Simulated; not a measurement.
# BNaS2, a composed functional: a self-consistent calculation at fixed positions

Program: an electronic-structure code (development build), plane waves with its own PAW datasets. The cell is a crystal's, with a point defect. It was generated, and needn't be a real material.

## Input

Lengths are in Å, energies in eV and positions fractional. Keys for the starting density, mixing and convergence are left out.

```yaml
crystal:
  lattice:
    - [3.707338, 0.005099, -0.012892]
    - [-1.849253, 3.229144, 0.000375]
    - [-1.873937, 1.06286, 6.257028]
  atoms:
    - { symbol: B, position: [0.991212, 0.029088, 0.990834] }
    - { symbol: Na, position: [0.328035, 0.725834, 0.743596] }
    - { symbol: S, position: [0.79434, 0.244093, 0.286374] }
    - { symbol: S, position: [0.441334, 0.446583, 0.497689] }
kpoints:
  mp_grid: { grid: [4, 4, 2], shift: [0, 0, 0] }
magnetization:
  spin_polarized: false
scf:
  occupations: { method: fermi_dirac }
hamiltonian:
  pseudopotentials: { kind: paw }
  xc: { exchange: pbe, correlation: pbe, exx: { coeff: 0.205 } }
basis:
  ecutwfc: 420
```

## Result

The hybrid ran on the mesh above. Its free energy and density were then corrected to a 6×6×3 mesh, by adding the change that a PBE run showed between the two meshes.

- Free energy: -3442.4769 eV per cell, -860.6192 eV per atom (its zero depends on the PAW datasets)
- Valence electrons: 24
- k-points at the start of the run: 20
- Spin: not polarised

Electrons near each atom are the smooth valence density's integral over a sphere (radii in Å: B 1.15, Na 1.40, S 1.32). The spheres may overlap, only waves up to 11 Å⁻¹ are summed, and the values aren't ionic charges.

| Atom | Electrons |
|---|---|
| B 1 | 1.99 |
| Na 2 | 8.55 |
| S 3 | 5.04 |
| S 4 | 5.27 |

Long-wave Fourier components of the smooth valence density, as the integral over the cell of the density times exp(-iG·r), in electrons:

| h k l | d, Å | Re | Im |
|---|---|---|---|
| 0 0 1 | 6.253 | -4.00 | 3.45 |
| 0 1 0 | 3.187 | -2.31 | 2.79 |
| 1 0 0 | 3.169 | -3.81 | -4.30 |
| 1 -1 -1 | 3.168 | 2.51 | 2.68 |
| 0 0 2 | 3.126 | -5.18 | 0.84 |
| 1 0 -1 | 3.053 | -4.67 | 4.55 |
| 0 1 1 | 3.052 | -5.39 | 0.01 |
| 1 -1 0 | 3.035 | -3.95 | 5.22 |
| 0 1 -1 | 2.666 | 10.8 | 1.52 |
| 1 -1 -2 | 2.655 | 9.40 | -3.85 |
| 1 0 1 | 2.644 | 10.5 | -2.77 |
| 1 0 -2 | 2.453 | 2.73 | 2.82 |
| 0 1 2 | 2.444 | 1.21 | -4.96 |
| 1 -1 1 | 2.435 | -3.58 | -3.39 |

This state isn't known to be the ground state.
